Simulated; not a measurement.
# Na2Mn2Cl6, PBE: a self-consistent calculation at fixed positions

Program: an electronic-structure code (development build), plane waves with its own PAW datasets. The cell matches entry 2107213 of the Crystallography Open Database, at 1.012 times its volume per atom.

## Input

Lengths are in Å, energies in eV and positions fractional. Keys for the starting density, mixing and convergence are left out.

```yaml
crystal:
  lattice:
    - [6.617846, 0.0, 0.0]
    - [-3.308923, 5.731229, 0.0]
    - [-3.308923, 1.91041, 6.23429]
  atoms:
    - { symbol: Na, position: [0.1449, 0.8551, 0.4347] }
    - { symbol: Na, position: [0.8551, 0.1449, 0.5653] }
    - { symbol: Mn, position: [0.3407, 0.6593, 0.0221] }
    - { symbol: Mn, position: [0.6593, 0.3407, 0.9779] }
    - { symbol: Cl, position: [0.449, 0.9328, 0.2331] }
    - { symbol: Cl, position: [0.0672, 0.2831, 0.2331] }
    - { symbol: Cl, position: [0.7169, 0.551, 0.2331] }
    - { symbol: Cl, position: [0.551, 0.0672, 0.7669] }
    - { symbol: Cl, position: [0.9328, 0.7169, 0.7669] }
    - { symbol: Cl, position: [0.2831, 0.449, 0.7669] }
kpoints:
  mp_grid: { grid: [4, 4, 3], shift: [0.0, 0.0, 0.5] }
magnetization:
  spin_polarized: false
scf:
  occupations: { method: fermi_dirac }
  lower_state_search: "off"
hamiltonian:
  pseudopotentials: { kind: paw }
  xc: pbe
basis:
  ecutwfc: 420
```

## Result

- Free energy: -17255.5684 eV per cell, -1725.5568 eV per atom (its zero depends on the PAW datasets)
- Energy extrapolated to zero smearing: -17255.3176 eV per cell
- Valence electrons: 90
- k-points at the start of the run: 26
- Spin: not polarised

Electrons near each atom are the smooth valence density's integral over a sphere (radii in Å: Na 1.40, Mn 1.40, Cl 1.28). The spheres may overlap, only waves up to 11 Å⁻¹ are summed, and the values aren't ionic charges.

| Atom | Electrons |
|---|---|
| Na 1 | 8.25 |
| Na 2 | 8.25 |
| Mn 3 | 13.98 |
| Mn 4 | 13.98 |
| Cl 5 | 6.20 |
| Cl 6 | 6.20 |
| Cl 7 | 6.20 |
| Cl 8 | 6.20 |
| Cl 9 | 6.20 |
| Cl 10 | 6.20 |

Long-wave Fourier components of the smooth valence density, as its integral over the cell times exp(-iG·r), in electrons:

| h k l | d, Å | Re | Im |
|---|---|---|---|
| 0 0 1 | 6.234 | 15.7 | 0.00 |
| 0 1 0 | 5.480 | -7.23 | 0.00 |
| 1 0 0 | 5.480 | -7.23 | 0.00 |
| 1 -1 -1 | 5.480 | -7.23 | 0.00 |
| 0 1 1 | 4.886 | -17.4 | 0.00 |
| 1 0 -1 | 4.886 | -17.4 | 0.00 |
| 1 -1 0 | 4.886 | -17.4 | 0.00 |
| 0 1 -1 | 3.623 | -25.2 | 0.00 |
| 1 0 1 | 3.623 | -25.2 | 0.00 |
| 1 -1 -2 | 3.623 | -25.2 | 0.00 |
| 1 -2 -1 | 3.309 | 24.1 | 0.00 |
| 2 -1 -1 | 3.309 | 24.1 | 0.00 |
| 1 1 0 | 3.309 | 24.1 | 0.00 |
| 1 -1 1 | 3.132 | -6.89 | 0.00 |

This state isn't known to be the ground state.
